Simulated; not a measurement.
# Ga2Cs2S3Al, r2SCAN: a self-consistent calculation at fixed positions

Program: an electronic-structure code (development build), plane waves with its own PAW datasets. The cell is a crystal's, with a point defect. It was generated, and needn't be a real material.

## Input

Lengths are in Å, energies in eV and positions fractional. Keys for the starting density, mixing and convergence are left out.

```yaml
crystal:
  lattice:
    - [3.665568, 5.941264, 0.075565]
    - [3.775708, -6.008229, -0.074741]
    - [2.310791, -0.087675, -5.447732]
  atoms:
    - { symbol: Ga, position: [0.991189, 0.994855, 0.741703] }
    - { symbol: Ga, position: [0.017316, 0.998427, 0.233643] }
    - { symbol: Cs, position: [0.3688, 0.652361, 0.757934] }
    - { symbol: Cs, position: [0.634174, 0.353364, 0.2822] }
    - { symbol: S, position: [0.264542, 0.09439, 0.899927] }
    - { symbol: S, position: [0.902838, 0.723313, 0.597117] }
    - { symbol: S, position: [0.730786, 0.914593, 0.087202] }
    - { symbol: Al, position: [0.107702, 0.273785, 0.393157] }
kpoints:
  mp_grid: { grid: [3, 3, 4], shift: [0.0, 0.0, 0.5] }
magnetization:
  spin_polarized: false
scf:
  occupations: { method: fermi_dirac }
  lower_state_search: "off"
hamiltonian:
  pseudopotentials: { kind: paw }
  xc: r2scan
basis:
  ecutwfc: 500
```

## Result

- Free energy: -22213.4668 eV per cell, -2776.6834 eV per atom (its zero depends on the PAW datasets)
- Energy extrapolated to zero smearing: -22213.4031 eV per cell
- Valence electrons: 65
- k-points at the start of the run: 18
- Spin: not polarised

Electrons near each atom are the smooth valence density's integral over a sphere (radii in Å: Ga 1.40, Cs 1.40, S 1.32, Al 1.40). The spheres may overlap, only waves up to 11 Å⁻¹ are summed, and the values aren't ionic charges.

| Atom | Electrons |
|---|---|
| Ga 1 | 12.77 |
| Ga 2 | 12.76 |
| Cs 3 | 6.68 |
| Cs 4 | 6.68 |
| S 5 | 5.59 |
| S 6 | 5.46 |
| S 7 | 5.46 |
| Al 8 | 2.25 |

Long-wave Fourier components of the smooth valence density, as its integral over the cell times exp(-iG·r), in electrons:

| h k l | d, Å | Re | Im |
|---|---|---|---|
| 1 -1 0 | 5.973 | 28.1 | -3.57 |
| 0 1 0 | 5.961 | 22.8 | 3.31 |
| 1 0 0 | 5.925 | 18.9 | 0.96 |
| 0 0 1 | 5.447 | 2.32 | 2.17 |
| 0 1 1 | 4.989 | -1.84 | -1.39 |
| 1 0 1 | 4.877 | 5.50 | -1.03 |
| 1 -1 -1 | 4.075 | 5.55 | 2.57 |
| 1 -1 1 | 3.976 | -2.32 | 4.22 |
| 1 1 1 | 3.601 | -1.08 | -2.59 |
| 1 0 -1 | 3.485 | -9.01 | -3.03 |
| 0 1 -1 | 3.460 | 12.7 | -1.36 |
| 1 -2 0 | 3.453 | 27.9 | -1.15 |
| 2 -1 0 | 3.432 | 23.3 | -2.93 |
| 1 1 0 | 3.425 | 19.9 | 1.23 |

This state isn't known to be the ground state.
